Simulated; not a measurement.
# TbCo2Al8, r2SCAN: a self-consistent calculation at fixed positions

Program: an electronic-structure code (development build), plane waves with its own PAW datasets. The cell is a crystal's, with a point defect. It was generated, and needn't be a real material.

## Input

Lengths are in Å, energies in eV and positions fractional. Keys for the starting density, mixing and convergence are left out.

```yaml
crystal:
  lattice:
    - [7.913702, 0.221801, -0.148257]
    - [-3.764766, 6.894939, 0.123419]
    - [-0.073478, 0.028208, 3.820794]
  atoms:
    - { symbol: Tb, position: [0.001145, 0.997874, 0.004274] }
    - { symbol: Co, position: [0.326971, 0.646993, 0.01282] }
    - { symbol: Co, position: [0.682139, 0.346466, 0.991207] }
    - { symbol: Al, position: [0.523687, 0.527262, 0.98238] }
    - { symbol: Al, position: [0.999224, 0.498959, 0.985087] }
    - { symbol: Al, position: [0.23011, 0.421862, 0.509889] }
    - { symbol: Al, position: [0.796731, 0.228916, 0.489648] }
    - { symbol: Al, position: [0.576161, 0.791499, 0.477809] }
    - { symbol: Al, position: [0.787606, 0.599185, 0.481493] }
    - { symbol: Al, position: [0.20238, 0.780038, 0.520077] }
    - { symbol: Al, position: [0.426524, 0.211216, 0.511332] }
kpoints:
  mp_grid: { grid: [3, 3, 5], shift: [0.0, 0.0, 0.5] }
magnetization:
  spin_polarized: false
scf:
  occupations: { method: fermi_dirac }
  lower_state_search: standard
hamiltonian:
  pseudopotentials: { kind: paw }
  xc: r2scan
basis:
  ecutwfc: 500
```

## Result

- Free energy: -24539.1411 eV per cell, -2230.8310 eV per atom (its zero depends on the PAW datasets)
- Energy extrapolated to zero smearing: -24538.9925 eV per cell
- Valence electrons: 77
- k-points at the start of the run: 23
- Spin: not polarised

Electrons near each atom are the smooth valence density's integral over a sphere (radii in Å: Tb 1.40, Co 1.39, Al 1.40). The spheres may overlap, only waves up to 11 Å⁻¹ are summed, and the values aren't ionic charges.

| Atom | Electrons |
|---|---|
| Tb 1 | 16.68 |
| Co 2 | 17.12 |
| Co 3 | 17.06 |
| Al 4 | 2.59 |
| Al 5 | 2.40 |
| Al 6 | 2.17 |
| Al 7 | 2.08 |
| Al 8 | 2.04 |
| Al 9 | 2.18 |
| Al 10 | 2.03 |
| Al 11 | 1.95 |

Long-wave Fourier components of the smooth valence density, as its integral over the cell times exp(-iG·r), in electrons:

| h k l | d, Å | Re | Im |
|---|---|---|---|
| 1 0 0 | 7.050 | 0.89 | 0.62 |
| 0 1 0 | 6.997 | -8.39 | 0.43 |
| 1 -1 0 | 6.721 | 0.34 | 0.35 |
| 1 1 0 | 4.119 | 41.7 | -0.39 |
| 2 -1 0 | 3.950 | 39.1 | -2.64 |
| 1 -2 0 | 3.922 | 40.9 | -2.92 |
| 0 0 1 | 3.818 | 37.4 | -0.57 |
| 2 0 0 | 3.525 | -4.18 | 0.69 |
| 0 2 0 | 3.498 | 3.83 | -0.29 |
| 1 0 -1 | 3.395 | 2.56 | 0.49 |
| 1 -1 -1 | 3.379 | -1.44 | 0.73 |
| 0 1 1 | 3.375 | -2.50 | -0.37 |
| 2 -2 0 | 3.360 | -2.36 | 1.06 |
| 0 1 -1 | 3.329 | -5.62 | 0.12 |

This state isn't known to be the ground state.
